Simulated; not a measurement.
# Cl8Ba4, PBE: a self-consistent calculation at fixed positions

Program: an electronic-structure code (development build), plane waves with its own PAW datasets. The cell matches entry 1527182 of the Crystallography Open Database, at 0.986 times its volume per atom.

## Input

Lengths are in Å, energies in eV and positions fractional. Keys for the starting density, mixing and convergence are left out.

```yaml
crystal:
  lattice:
    - [7.82784, 0.0, 0.0]
    - [0.0, 4.708648, 0.0]
    - [0.0, 0.0, 9.376489]
  atoms:
    - { symbol: Cl, position: [0.1504, 0.25, 0.413] }
    - { symbol: Cl, position: [0.3496, 0.75, 0.913] }
    - { symbol: Cl, position: [0.6504, 0.25, 0.087] }
    - { symbol: Cl, position: [0.8496, 0.75, 0.587] }
    - { symbol: Ba, position: [0.2514, 0.25, 0.1209] }
    - { symbol: Ba, position: [0.2486, 0.75, 0.6209] }
    - { symbol: Ba, position: [0.7514, 0.25, 0.3791] }
    - { symbol: Ba, position: [0.7486, 0.75, 0.8791] }
    - { symbol: Cl, position: [0.029, 0.25, 0.8392] }
    - { symbol: Cl, position: [0.471, 0.75, 0.3392] }
    - { symbol: Cl, position: [0.529, 0.25, 0.6608] }
    - { symbol: Cl, position: [0.971, 0.75, 0.1608] }
kpoints:
  mp_grid: { grid: [3, 4, 2], shift: [0.0, 0.0, 0.0] }
magnetization:
  spin_polarized: false
scf:
  occupations: { method: fermi_dirac }
  lower_state_search: "off"
hamiltonian:
  pseudopotentials: { kind: paw }
  xc: pbe
basis:
  ecutwfc: 420
```

## Result

- Free energy: -32464.5973 eV per cell, -2705.3831 eV per atom (its zero depends on the PAW datasets)
- Energy extrapolated to zero smearing: -32464.5973 eV per cell
- Valence electrons: 96
- k-points at the start of the run: 12
- Spin: not polarised

Electrons near each atom are the smooth valence density's integral over a sphere (radii in Å: Cl 1.28, Ba 1.40). The spheres may overlap, only waves up to 11 Å⁻¹ are summed, and the values aren't ionic charges.

| Atom | Electrons |
|---|---|
| Cl 1 | 6.28 |
| Cl 2 | 6.28 |
| Cl 3 | 6.28 |
| Cl 4 | 6.28 |
| Ba 5 | 7.34 |
| Ba 6 | 7.34 |
| Ba 7 | 7.34 |
| Ba 8 | 7.34 |
| Cl 9 | 6.23 |
| Cl 10 | 6.23 |
| Cl 11 | 6.23 |
| Cl 12 | 6.23 |

Long-wave Fourier components of the smooth valence density, as its integral over the cell times exp(-iG·r), in electrons:

| h k l | d, Å | Re | Im |
|---|---|---|---|
| 1 0 1 | 6.009 | 0.38 | 0.00 |
| 1 0 -1 | 6.009 | 0.38 | 0.00 |
| 0 0 2 | 4.688 | 1.84 | 0.00 |
| 0 1 1 | 4.208 | -8.40 | 0.00 |
| 0 1 -1 | 4.208 | 8.40 | 0.00 |
| 1 0 2 | 4.022 | -3.46 | 0.00 |
| 1 0 -2 | 4.022 | 3.46 | 0.00 |
| 2 0 0 | 3.914 | -8.29 | 0.00 |
| 1 1 1 | 3.706 | -2.90 | 0.00 |
| 1 1 -1 | 3.706 | -2.90 | 0.00 |
| 1 -1 1 | 3.706 | 2.90 | 0.00 |
| 1 -1 -1 | 3.706 | 2.90 | 0.00 |
| 2 0 1 | 3.612 | -3.30 | 0.00 |
| 2 0 -1 | 3.612 | 3.30 | 0.00 |

This state isn't known to be the ground state.
